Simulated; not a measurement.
# CrB4, PBE +U: a self-consistent calculation at fixed positions

Program: an electronic-structure code (development build), plane waves with its own PAW datasets. The cell is strained, with displaced atoms. It was generated, and needn't be a real material.

## Input

Lengths are in Å, energies in eV and positions fractional. Keys for the starting density, mixing and convergence are left out.

```yaml
crystal:
  lattice:
    - [0.001439, 0.00277, 2.820205]
    - [2.334498, -2.695069, 1.408646]
    - [2.339119, 2.700313, -1.406267]
  atoms:
    - { symbol: Cr, position: [0.064189, 0.984748, 0.03869] }
    - { symbol: B, position: [0.30633, 0.836349, 0.524956] }
    - { symbol: B, position: [0.688183, 0.132902, 0.474872] }
    - { symbol: B, position: [0.692445, 0.556409, 0.867152] }
    - { symbol: B, position: [0.301699, 0.499344, 0.120688] }
kpoints:
  mp_grid: { grid: [7, 5, 5], shift: [0.0, 0.0, 0.0] }
magnetization:
  spin_polarized: false
scf:
  occupations: { method: fermi_dirac }
  lower_state_search: "off"
hamiltonian:
  pseudopotentials: { kind: paw }
  xc: pbe
  hubbard:
    projectors: all-electron-ortho-atomic
    sites: [{ species: Cr, l: d, u: 3.96, j: 0.99 }]
basis:
  ecutwfc: 420
```

## Result

- Free energy: -3997.8103 eV per cell, -799.5621 eV per atom (its zero depends on the PAW datasets)
- Energy extrapolated to zero smearing: -3997.8028 eV per cell
- Valence electrons: 26
- k-points at the start of the run: 88
- Spin: not polarised

Electrons near each atom are the smooth valence density's integral over a sphere (radii in Å: Cr 1.40, B 1.15). The spheres may overlap, only waves up to 11 Å⁻¹ are summed, and the values aren't ionic charges.

| Atom | Electrons |
|---|---|
| Cr 1 | 15.13 |
| B 2 | 3.67 |
| B 3 | 3.37 |
| B 4 | 3.66 |
| B 5 | 3.77 |

Eigenvalues of the Hubbard occupation matrices (for one spin):

- Cr 1 3d: 0.46 0.49 0.51 0.58 0.60

Long-wave Fourier components of the smooth valence density, as its integral over the cell times exp(-iG·r), in electrons:

| h k l | d, Å | Re | Im |
|---|---|---|---|
| 0 0 1 | 3.537 | 9.15 | -2.44 |
| 0 1 0 | 3.529 | 9.06 | 1.86 |
| 0 1 -1 | 2.699 | 5.74 | 3.19 |
| 1 0 0 | 2.502 | 6.23 | -3.34 |
| 1 1 -1 | 2.498 | 5.72 | -0.41 |
| 1 1 0 | 2.416 | 8.94 | -2.42 |
| 1 0 -1 | 2.414 | 9.16 | -1.27 |
| 0 1 1 | 2.337 | 4.95 | -1.07 |
| 1 0 1 | 1.803 | 4.27 | -3.51 |
| 1 -1 0 | 1.800 | 4.70 | -2.63 |
| 1 1 -2 | 1.799 | 5.45 | 1.28 |
| 1 2 -1 | 1.798 | 5.49 | -0.16 |
| 0 0 2 | 1.769 | 5.53 | -2.58 |
| 0 2 0 | 1.765 | 5.89 | 0.75 |

This state isn't known to be the ground state.
